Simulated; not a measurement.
# CdPdF3Zn, HSE06: a self-consistent calculation at fixed positions

Program: an electronic-structure code (development build), plane waves with its own PAW datasets. The cell is a crystal's, with a point defect. It was generated, and needn't be a real material.

## Input

Lengths are in Å, energies in eV and positions fractional. Keys for the starting density, mixing and convergence are left out.

```yaml
crystal:
  lattice:
    - [4.198976, -0.037, -0.015924]
    - [-0.037, 4.138832, -0.022167]
    - [-0.015924, -0.022167, 4.176579]
  atoms:
    - { symbol: Cd, position: [0.489547, 0.491601, 0.512247] }
    - { symbol: Pd, position: [0.013245, 0.005965, 0.005406], spin: 1.0 }
    - { symbol: F, position: [0.512924, 0.497534, 0.003859] }
    - { symbol: F, position: [0.995341, 0.491976, 0.492311] }
    - { symbol: F, position: [0.503082, 0.995637, 0.500306] }
    - { symbol: Zn, position: [0.191088, 0.471742, 0.062429] }
kpoints:
  mp_grid: { grid: [3, 3, 3], shift: [0, 0, 0] }
magnetization:
  spin_polarized: true
scf:
  occupations: { method: fermi_dirac }
hamiltonian:
  pseudopotentials: { kind: paw }
  xc: hse06
basis:
  ecutwfc: 420
```

## Result

The hybrid ran on the mesh above. Its free energy and density were then corrected to a 4×4×4 mesh, by adding the change that a PBE run showed between the two meshes.

- Free energy: -20966.6189 eV per cell, -3494.4365 eV per atom (its zero depends on the PAW datasets)
- Valence electrons: 71
- k-points at the start of the run: 14
- Spin: collinear, with every site's spin moment under 0.01 μB

Electrons near each atom are the smooth valence density's integral over a sphere (radii in Å: Cd 1.40, Pd 1.40, F 0.96, Zn 1.40). The spheres may overlap, only waves up to 11 Å⁻¹ are summed, and the values aren't ionic charges.

| Atom | Electrons |
|---|---|
| Cd 1 | 19.29 |
| Pd 2 | 17.51 |
| F 3 | 7.29 |
| F 4 | 6.80 |
| F 5 | 6.77 |
| Zn 6 | 15.15 |

Long-wave Fourier components of the smooth valence density, as its integral over the cell times exp(-iG·r), in electrons:

| h k l | d, Å | Re | Im |
|---|---|---|---|
| 1 0 0 | 4.198 | -4.22 | -10.6 |
| 0 0 1 | 4.176 | 1.17 | -3.43 |
| 0 1 0 | 4.138 | -17.1 | -3.35 |
| 1 -1 0 | 2.974 | 17.9 | 7.71 |
| 1 0 -1 | 2.972 | 25.4 | -4.45 |
| 0 1 -1 | 2.955 | 12.4 | -3.22 |
| 1 0 1 | 2.950 | 19.4 | -9.85 |
| 0 1 1 | 2.924 | 11.2 | 1.03 |
| 1 1 0 | 2.921 | 14.8 | 6.36 |
| 1 -1 1 | 2.425 | 14.0 | 6.50 |
| 1 -1 -1 | 2.420 | 8.48 | 4.15 |
| 1 1 -1 | 2.409 | 6.70 | 1.24 |
| 1 1 1 | 2.379 | 11.1 | 5.41 |
| 2 0 0 | 2.099 | 25.5 | -5.22 |

This state isn't known to be the ground state.
